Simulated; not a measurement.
# Bi2K2S4, a composed functional: a self-consistent calculation at fixed positions

Program: an electronic-structure code (development build), plane waves with its own PAW datasets. The cell is strained, with displaced atoms. It was generated, and needn't be a real material.

## Input

Lengths are in Å, energies in eV and positions fractional. Keys for the starting density, mixing and convergence are left out.

```yaml
crystal:
  lattice:
    - [6.423532, 3.504782, -0.044434]
    - [-2.153057, 3.525358, -0.010888]
    - [-0.023973, -2.386503, 7.594554]
  atoms:
    - { symbol: Bi, position: [0.960579, 0.041682, 0.000718] }
    - { symbol: Bi, position: [0.495204, 0.443626, 0.039079] }
    - { symbol: K, position: [0.301619, 0.766117, 0.514085] }
    - { symbol: K, position: [0.759578, 0.311735, 0.557571] }
    - { symbol: S, position: [0.399307, 0.083959, 0.227639] }
    - { symbol: S, position: [0.846944, 0.639124, 0.23828] }
    - { symbol: S, position: [0.151992, 0.313645, 0.824673] }
    - { symbol: S, position: [0.642408, 0.8818, 0.795487] }
kpoints:
  mp_grid: { grid: [3, 5, 3], shift: [0.0, 0.0, 0.0] }
magnetization:
  spin_polarized: false
scf:
  occupations: { method: fermi_dirac }
  lower_state_search: "off"
hamiltonian:
  pseudopotentials: { kind: paw }
  xc: { exchange: r2scan, correlation: pbesol }
basis:
  ecutwfc: 500
```

## Result

- Free energy: -31584.5058 eV per cell, -3948.0632 eV per atom (its zero depends on the PAW datasets)
- Energy extrapolated to zero smearing: -31584.5058 eV per cell
- Valence electrons: 72
- k-points at the start of the run: 23
- Spin: not polarised

Electrons near each atom are the smooth valence density's integral over a sphere (radii in Å: Bi 1.40, K 1.40, S 1.32). The spheres may overlap, only waves up to 11 Å⁻¹ are summed, and the values aren't ionic charges.

| Atom | Electrons |
|---|---|
| Bi 1 | 12.62 |
| Bi 2 | 12.62 |
| K 3 | 7.84 |
| K 4 | 7.87 |
| S 5 | 5.36 |
| S 6 | 5.26 |
| S 7 | 5.36 |
| S 8 | 5.37 |

Long-wave Fourier components of the smooth valence density, as the integral over the cell of the density times exp(-iG·r), in electrons:

| h k l | d, Å | Re | Im |
|---|---|---|---|
| 0 0 1 | 7.581 | 15.8 | -0.51 |
| 1 0 0 | 7.202 | -3.88 | 4.27 |
| 1 0 -1 | 5.732 | 2.95 | -1.74 |
| 1 0 1 | 4.827 | 0.93 | 4.85 |
| 0 1 -1 | 3.987 | 0.20 | -9.56 |
| 0 1 0 | 3.975 | 0.82 | -5.52 |
| 0 0 2 | 3.791 | 15.8 | -6.21 |
| 1 -1 0 | 3.624 | 7.26 | 0.77 |
| 1 0 -2 | 3.618 | -2.88 | -5.77 |
| 2 0 0 | 3.601 | 4.79 | 8.91 |
| 1 -1 1 | 3.492 | 15.3 | 1.37 |
| 2 0 -1 | 3.491 | 13.9 | 5.22 |
| 1 1 -1 | 3.484 | 2.53 | 6.77 |
| 1 1 0 | 3.353 | 14.3 | -2.40 |

This state isn't known to be the ground state.
